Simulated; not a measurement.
# YGe2Al2, HSE06 with spin-orbit coupling: a self-consistent calculation at fixed positions

Program: an electronic-structure code (development build), plane waves with its own PAW datasets. The cell is strained, with displaced atoms. It was generated, and needn't be a real material.

## Input

Lengths are in Å, energies in eV and positions fractional. Keys for the starting density, mixing and convergence are left out.

```yaml
crystal:
  lattice:
    - [4.308732, 0.026095, -0.000699]
    - [-2.131767, 3.577867, -0.00726]
    - [-0.001113, -0.013997, 6.618048]
  atoms:
    - { symbol: "Y", position: [0.993959, 0.989747, 0.987213] }
    - { symbol: Ge, position: [0.334758, 0.665702, 0.260938] }
    - { symbol: Ge, position: [0.673471, 0.333336, 0.749039] }
    - { symbol: Al, position: [0.331443, 0.665515, 0.643478] }
    - { symbol: Al, position: [0.659348, 0.321963, 0.363613] }
kpoints:
  mp_grid: { grid: [3, 3, 2], shift: [0, 0, 0] }
magnetization:
  noncollinear: true
  spin_orbit: true
scf:
  occupations: { method: gaussian, width: 0.2488 }
hamiltonian:
  pseudopotentials: { kind: paw_fr }
  xc: hse06
basis:
  ecutwfc: 420
```

## Result

The hybrid ran on the mesh above. Its free energy and density were then corrected to a 5×5×3 mesh, by adding the change that a PBE run showed between the two meshes.

- Free energy: -13518.4996 eV per cell, -2703.6999 eV per atom (its zero depends on the PAW datasets)
- Valence electrons: 45
- k-points at the start of the run: 10
- Spin: spinor wavefunctions, with every site's spin moment under 0.01 μB

Electrons near each atom are the smooth valence density's integral over a sphere (radii in Å: Y 1.40, Ge 1.40, Al 1.40). The spheres may overlap, only waves up to 11 Å⁻¹ are summed, and the values aren't ionic charges.

| Atom | Electrons |
|---|---|
| Y 1 | 8.84 |
| Ge 2 | 13.26 |
| Ge 3 | 13.32 |
| Al 4 | 2.20 |
| Al 5 | 2.18 |

Long-wave Fourier components of the smooth valence density, as its integral over the cell times exp(-iG·r), in electrons:

| h k l | d, Å | Re | Im |
|---|---|---|---|
| 0 0 1 | 6.618 | 5.38 | 0.82 |
| 1 0 0 | 3.715 | -5.08 | 0.49 |
| 1 -1 0 | 3.675 | -5.66 | 0.17 |
| 0 1 0 | 3.591 | -5.34 | 0.35 |
| 0 0 2 | 3.309 | -15.0 | 2.25 |
| 1 0 -1 | 3.243 | 23.3 | -0.17 |
| 1 0 1 | 3.236 | -10.5 | 1.69 |
| 1 -1 1 | 3.215 | 22.9 | -0.75 |
| 1 -1 -1 | 3.210 | -10.2 | -0.63 |
| 0 1 -1 | 3.162 | -10.3 | -0.60 |
| 0 1 1 | 3.151 | 22.6 | 0.28 |
| 1 0 -2 | 2.474 | 11.3 | -0.21 |
| 1 0 2 | 2.468 | 13.2 | -0.04 |
| 1 -1 2 | 2.461 | 11.7 | -0.17 |

This state isn't known to be the ground state.
